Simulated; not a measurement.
# S4Ga4, PBE: a self-consistent calculation at fixed positions

Program: an electronic-structure code (development build), plane waves with its own PAW datasets. The cell is a known structure type with other elements put in, then strained and with its atoms displaced. It was generated, and needn't be a real material.

## Input

Lengths are in Å, energies in eV and positions fractional. Keys for the starting density, mixing and convergence are left out.

```yaml
crystal:
  lattice:
    - [1.871771, 3.178616, -0.026218]
    - [-1.715122, 3.088175, -0.040993]
    - [0.062838, -0.165037, 15.243226]
  atoms:
    - { symbol: S, position: [0.661545, 0.73376, 0.149786] }
    - { symbol: S, position: [0.635311, 0.715135, 0.846624] }
    - { symbol: Ga, position: [0.349617, 0.323604, 0.433092] }
    - { symbol: Ga, position: [0.260727, 0.356686, 0.569837] }
    - { symbol: Ga, position: [0.968469, 0.130518, 0.086118] }
    - { symbol: Ga, position: [0.958801, 0.990184, 0.933796] }
    - { symbol: S, position: [0.889772, 0.998891, 0.362321] }
    - { symbol: S, position: [0.986061, 0.087273, 0.635728] }
kpoints:
  mp_grid: { grid: [6, 6, 2], shift: [0.0, 0.0, 0.0] }
magnetization:
  spin_polarized: false
scf:
  occupations: { method: cold, width: 0.0946 }
  lower_state_search: "off"
hamiltonian:
  pseudopotentials: { kind: paw }
  xc: pbe
basis:
  ecutwfc: 420
```

## Result

- Free energy: -18742.6404 eV per cell, -2342.8301 eV per atom (its zero depends on the PAW datasets)
- Energy extrapolated to zero smearing: -18742.6404 eV per cell
- Valence electrons: 76
- k-points at the start of the run: 40
- Spin: not polarised

Electrons near each atom are the smooth valence density's integral over a sphere (radii in Å: S 1.32, Ga 1.40). The spheres may overlap, only waves up to 11 Å⁻¹ are summed, and the values aren't ionic charges.

| Atom | Electrons |
|---|---|
| S 1 | 5.53 |
| S 2 | 5.26 |
| Ga 3 | 12.64 |
| Ga 4 | 12.72 |
| Ga 5 | 12.44 |
| Ga 6 | 12.07 |
| S 7 | 5.52 |
| S 8 | 5.57 |

Long-wave Fourier components of the smooth valence density, as its integral over the cell times exp(-iG·r), in electrons:

| h k l | d, Å | Re | Im |
|---|---|---|---|
| 0 0 1 | 15.240 | -1.45 | -1.15 |
| 0 0 2 | 7.620 | 24.5 | -2.03 |
| 0 0 3 | 5.080 | -4.29 | -0.52 |
| 0 0 4 | 3.810 | -21.8 | 1.29 |
| 1 0 0 | 3.180 | 13.9 | -5.83 |
| 1 1 0 | 3.130 | 6.03 | 8.45 |
| 1 0 -1 | 3.115 | 13.9 | 19.3 |
| 1 0 1 | 3.111 | 18.5 | 21.3 |
| 1 1 -1 | 3.079 | 19.6 | -17.0 |
| 1 1 1 | 3.053 | 18.7 | -18.4 |
| 0 0 5 | 3.048 | -0.42 | 3.67 |
| 0 1 0 | 3.045 | 9.85 | -17.6 |
| 0 1 -1 | 2.996 | 21.5 | 13.5 |
| 0 1 1 | 2.975 | 15.9 | 11.8 |

This state isn't known to be the ground state.
